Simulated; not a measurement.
# Ba2Si2Zn2, a composed functional: a self-consistent calculation at fixed positions

Program: an electronic-structure code (development build), plane waves with its own PAW datasets. The cell is a slab in vacuum. It was generated, and needn't be a real material.

## Input

Lengths are in Å, energies in eV and positions fractional. Keys for the starting density, mixing and convergence are left out.

```yaml
crystal:
  lattice:
    - [4.335808, 0.0, 0.0]
    - [0.214704, -9.584411, 0.0]
    - [0.0, 0.0, 19.57467457]
  atoms:
    - { symbol: Ba, position: [0.4309, 0.024879, 0.56576545] }
    - { symbol: Ba, position: [0.447883, 0.463227, 0.56123719] }
    - { symbol: Si, position: [0.462487, 0.24865, 0.44674755] }
    - { symbol: Si, position: [0.948998, 0.750558, 0.50144802] }
    - { symbol: Zn, position: [0.443995, 0.759291, 0.43423455] }
    - { symbol: Zn, position: [0.906871, 0.250587, 0.49603786] }
kpoints:
  mp_grid: { grid: [4, 2, 1], shift: [0.5, 0.0, 0.0] }
magnetization:
  spin_polarized: false
scf:
  occupations: { method: fermi_dirac }
  lower_state_search: "off"
hamiltonian:
  pseudopotentials: { kind: paw }
  xc: { exchange: { rpw86: 0.47, b88: 0.53 }, correlation: pbe }
efield:
  axis: 3
  dipole_correction: true
basis:
  ecutwfc: 420
```

## Result

- Free energy: -19935.3283 eV per cell, -3322.5547 eV per atom (its zero depends on the PAW datasets)
- Energy extrapolated to zero smearing: -19935.2445 eV per cell
- Valence electrons: 52
- k-points at the start of the run: 4
- Spin: not polarised

Electrons near each atom are the smooth valence density's integral over a sphere (radii in Å: Ba 1.40, Si 1.40, Zn 1.40). The spheres may overlap, only waves up to 11 Å⁻¹ are summed, and the values aren't ionic charges.

| Atom | Electrons |
|---|---|
| Ba 1 | 7.35 |
| Ba 2 | 7.37 |
| Si 3 | 3.23 |
| Si 4 | 3.02 |
| Zn 5 | 11.02 |
| Zn 6 | 11.44 |

Long-wave Fourier components of the smooth valence density, as its integral over the cell times exp(-iG·r), in electrons:

| h k l | d, Å | Re | Im |
|---|---|---|---|
| 0 0 1 | 19.575 | -48.2 | 1.07 |
| 0 0 2 | 9.787 | 38.2 | -1.27 |
| 0 1 0 | 9.584 | 0.79 | -3.41 |
| 0 1 1 | 8.608 | 3.67 | 3.78 |
| 0 1 -1 | 8.608 | -4.92 | 3.81 |
| 0 1 2 | 6.848 | -7.34 | -4.84 |
| 0 1 -2 | 6.848 | 7.75 | -5.06 |
| 0 0 3 | 6.525 | -25.2 | 0.48 |
| 0 1 3 | 5.394 | 9.41 | 6.51 |
| 0 1 -3 | 5.394 | -8.83 | 7.09 |
| 0 0 4 | 4.894 | 12.5 | 0.81 |
| 0 2 0 | 4.792 | -14.2 | 2.09 |
| 0 2 1 | 4.655 | 14.2 | 7.15 |
| 0 2 -1 | 4.655 | 13.8 | -11.0 |

This state isn't known to be the ground state.
